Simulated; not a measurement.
# Nb2NiCuS4, LDA with spin-orbit coupling: a self-consistent calculation at fixed positions

Program: an electronic-structure code (development build), plane waves with its own PAW datasets. The cell is a known structure type with other elements put in, then strained and with its atoms displaced. It was generated, and needn't be a real material.

## Input

Lengths are in Å, energies in eV and positions fractional. Keys for the starting density, mixing and convergence are left out.

```yaml
crystal:
  lattice:
    - [0.097575, 5.421246, 0.013554]
    - [5.368172, 0.097575, 0.052282]
    - [2.681264, 2.746031, -5.047965]
  atoms:
    - { symbol: Nb, position: [0.756207, 0.250732, 0.493965], spin: 1, spin_axis: [0.42283, 0.43304, -0.79605] }
    - { symbol: Nb, position: [0.256576, 0.734502, 0.502855], spin: 1, spin_axis: [0.42283, 0.43304, -0.79605] }
    - { symbol: Ni, position: [0.017178, 0.001391, 0.985958], spin: 2, spin_axis: [0.42283, 0.43304, -0.79605] }
    - { symbol: Cu, position: [0.505087, 0.498698, 0.008332], spin: 1, spin_axis: [0.42283, 0.43304, -0.79605] }
    - { symbol: S, position: [0.627021, 0.631122, 0.239684] }
    - { symbol: S, position: [0.369174, 0.89129, 0.738527] }
    - { symbol: S, position: [0.101301, 0.110201, 0.255519] }
    - { symbol: S, position: [0.873734, 0.391482, 0.746408] }
kpoints:
  mp_grid: { grid: [4, 4, 4], shift: [0.5, 0.0, 0.5] }
magnetization:
  noncollinear: true
  spin_orbit: true
scf:
  occupations: { method: fermi_dirac, width: 0.0548 }
hamiltonian:
  pseudopotentials: { kind: paw_fr }
  xc: lda
basis:
  ecutwfc: 420
```

## Result

- Free energy: -24698.1192 eV per cell, -3087.2649 eV per atom (its zero depends on the PAW datasets)
- Energy extrapolated to zero smearing: -24698.0864 eV per cell
- Valence electrons: 87
- k-points at the start of the run: 64
- Spin: spinor wavefunctions, with every site's spin moment under 0.01 μB

Electrons near each atom are the smooth valence density's integral over a sphere (radii in Å: Nb 1.40, Ni 1.38, Cu 1.40, S 1.32). The spheres may overlap, only waves up to 11 Å⁻¹ are summed, and the values aren't ionic charges.

| Atom | Electrons |
|---|---|
| Nb 1 | 11.80 |
| Nb 2 | 11.82 |
| Ni 3 | 17.85 |
| Cu 4 | 18.73 |
| S 5 | 5.76 |
| S 6 | 5.74 |
| S 7 | 5.73 |
| S 8 | 5.69 |

Long-wave Fourier components of the smooth valence density, as its integral over the cell times exp(-iG·r), in electrons:

| h k l | d, Å | Re | Im |
|---|---|---|---|
| 0 0 1 | 5.080 | 12.7 | 0.33 |
| 1 0 0 | 4.790 | -0.49 | -0.74 |
| 0 1 0 | 4.783 | -1.54 | 0.10 |
| 1 0 1 | 4.772 | 0.12 | 1.17 |
| 0 1 1 | 4.706 | -0.60 | 1.79 |
| 1 1 1 | 3.883 | 14.0 | -3.01 |
| 1 -1 0 | 3.745 | 14.1 | -1.27 |
| 1 1 0 | 3.112 | 42.7 | -12.9 |
| 1 1 2 | 3.059 | 41.4 | 10.1 |
| 1 -1 1 | 3.030 | 43.0 | -13.1 |
| 1 -1 -1 | 2.999 | 40.8 | 6.72 |
| 0 1 -1 | 2.890 | -0.43 | -1.80 |
| 1 0 -1 | 2.878 | -1.98 | -2.43 |
| 1 0 2 | 2.866 | -1.76 | 3.12 |

This state isn't known to be the ground state.
